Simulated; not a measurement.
# K2Al2Ge2, PBE: a self-consistent calculation at fixed positions

Program: an electronic-structure code (development build), plane waves with its own PAW datasets. The cell is a known structure type with other elements put in, at an estimated volume. It was generated, and needn't be a real material.

## Input

Lengths are in Å, energies in eV and positions fractional. Keys for the starting density, mixing and convergence are left out.

```yaml
crystal:
  lattice:
    - [4.467931, 0.0, 0.0]
    - [0.0, 4.467931, 0.0]
    - [0.0, 0.0, 6.772671]
  atoms:
    - { symbol: K, position: [0.0, 0.0, 0.0] }
    - { symbol: K, position: [0.5, 0.5, 0.0] }
    - { symbol: Al, position: [0.5, 0.0, 0.727] }
    - { symbol: Al, position: [0.0, 0.5, 0.273] }
    - { symbol: Ge, position: [0.5, 0.0, 0.28] }
    - { symbol: Ge, position: [0.0, 0.5, 0.72] }
kpoints:
  mp_grid: { grid: [4, 4, 3], shift: [0.0, 0.0, 0.5] }
magnetization:
  spin_polarized: false
scf:
  occupations: { method: cold, width: 0.1324 }
  lower_state_search: "off"
hamiltonian:
  pseudopotentials: { kind: paw }
  xc: pbe
basis:
  ecutwfc: 420
```

## Result

- Free energy: -12734.2933 eV per cell, -2122.3822 eV per atom (its zero depends on the PAW datasets)
- Energy extrapolated to zero smearing: -12734.2896 eV per cell
- Valence electrons: 52
- k-points at the start of the run: 12
- Spin: not polarised

Electrons near each atom are the smooth valence density's integral over a sphere (radii in Å: K 1.40, Al 1.40, Ge 1.40). The spheres may overlap, only waves up to 11 Å⁻¹ are summed, and the values aren't ionic charges.

| Atom | Electrons |
|---|---|
| K 1 | 8.20 |
| K 2 | 8.20 |
| Al 3 | 1.82 |
| Al 4 | 1.82 |
| Ge 5 | 12.70 |
| Ge 6 | 12.70 |

Long-wave Fourier components of the smooth valence density, as its integral over the cell times exp(-iG·r), in electrons:

| h k l | d, Å | Re | Im |
|---|---|---|---|
| 0 0 1 | 6.773 | 10.2 | 0.00 |
| 0 1 1 | 3.729 | 0.00 | -19.3 |
| 0 1 -1 | 3.729 | 0.00 | 19.3 |
| 1 0 1 | 3.729 | 0.00 | 19.3 |
| 1 0 -1 | 3.729 | 0.00 | -19.3 |
| 0 0 2 | 3.386 | -9.38 | 0.00 |
| 1 1 0 | 3.159 | -10.4 | 0.00 |
| 1 -1 0 | 3.159 | -10.4 | 0.00 |
| 1 1 1 | 2.863 | 13.0 | 0.00 |
| 1 1 -1 | 2.863 | 13.0 | 0.00 |
| 1 -1 1 | 2.863 | 13.0 | 0.00 |
| 1 -1 -1 | 2.863 | 13.0 | 0.00 |
| 0 1 2 | 2.699 | 0.00 | 6.54 |
| 0 1 -2 | 2.699 | 0.00 | -6.54 |

This state isn't known to be the ground state.
